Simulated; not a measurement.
# Pb2Ti2O6, PBE +U: a self-consistent calculation at fixed positions

Program: an electronic-structure code (development build), plane waves with its own PAW datasets. The cell matches entry 9011190 of the Crystallography Open Database, at 0.971 times its volume per atom.

## Input

Lengths are in Å, energies in eV and positions fractional. Keys for the starting density, mixing and convergence are left out.

```yaml
crystal:
  lattice:
    - [3.85640453, 0.0, 0.0]
    - [0.0, 7.71280906, 0.0]
    - [0.0, 0.0, 4.12966965]
  atoms:
    - { symbol: Pb, position: [0.0, 0.0, 0.0] }
    - { symbol: Pb, position: [0.0, 0.5, 0.0] }
    - { symbol: Ti, position: [0.5, 0.25, 0.54] }
    - { symbol: Ti, position: [0.5, 0.75, 0.54] }
    - { symbol: O, position: [0.5, 0.25, 0.118] }
    - { symbol: O, position: [0.5, 0.75, 0.118] }
    - { symbol: O, position: [0.5, 0.0, 0.621] }
    - { symbol: O, position: [0.5, 0.5, 0.621] }
    - { symbol: O, position: [0.0, 0.25, 0.621] }
    - { symbol: O, position: [0.0, 0.75, 0.621] }
kpoints:
  mp_grid: { grid: [5, 3, 4], shift: [0.0, 0.0, 0.0] }
magnetization:
  spin_polarized: false
scf:
  occupations: { method: fermi_dirac }
hamiltonian:
  pseudopotentials: { kind: paw }
  xc: pbe
  hubbard:
    projectors: all-electron-ortho-atomic
    sites: [{ species: Ti, l: d, u_eff: 4.56 }]
basis:
  ecutwfc: 420
```

## Result

- Free energy: -32216.8556 eV per cell, -3221.6856 eV per atom (its zero depends on the PAW datasets)
- Energy extrapolated to zero smearing: -32216.8556 eV per cell
- Valence electrons: 88
- k-points at the start of the run: 18
- Spin: not polarised

Electrons near each atom are the smooth valence density's integral over a sphere (radii in Å: Pb 1.40, Ti 1.40, O 0.95). The spheres may overlap, only waves up to 11 Å⁻¹ are summed, and the values aren't ionic charges.

| Atom | Electrons |
|---|---|
| Pb 1 | 11.88 |
| Pb 2 | 11.88 |
| Ti 3 | 12.14 |
| Ti 4 | 12.14 |
| O 5 | 5.74 |
| O 6 | 5.74 |
| O 7 | 5.76 |
| O 8 | 5.76 |
| O 9 | 5.76 |
| O 10 | 5.76 |

Eigenvalues of the Hubbard occupation matrices (for one spin):

- Ti 3 3d: 0.14 0.19 0.19 0.28 0.30
- Ti 4 3d: 0.14 0.19 0.19 0.28 0.30

Long-wave Fourier components of the smooth valence density, as its integral over the cell times exp(-iG·r), in electrons:

| h k l | d, Å | Re | Im |
|---|---|---|---|
| 0 0 1 | 4.130 | -5.06 | 11.5 |
| 0 2 0 | 3.856 | -8.54 | 0.00 |
| 1 0 0 | 3.856 | -8.54 | 0.00 |
| 0 2 1 | 2.818 | 20.7 | 2.46 |
| 0 2 -1 | 2.818 | 20.7 | -2.46 |
| 1 0 1 | 2.818 | 20.7 | 2.47 |
| 1 0 -1 | 2.818 | 20.7 | -2.47 |
| 1 2 0 | 2.727 | 18.1 | 0.00 |
| 1 -2 0 | 2.727 | 18.1 | 0.00 |
| 1 2 1 | 2.276 | 15.5 | -12.1 |
| 1 2 -1 | 2.276 | 15.5 | 12.1 |
| 1 -2 1 | 2.276 | 15.5 | -12.1 |
| 1 -2 -1 | 2.276 | 15.5 | 12.1 |
| 0 0 2 | 2.065 | 18.8 | -24.0 |

This state isn't known to be the ground state.
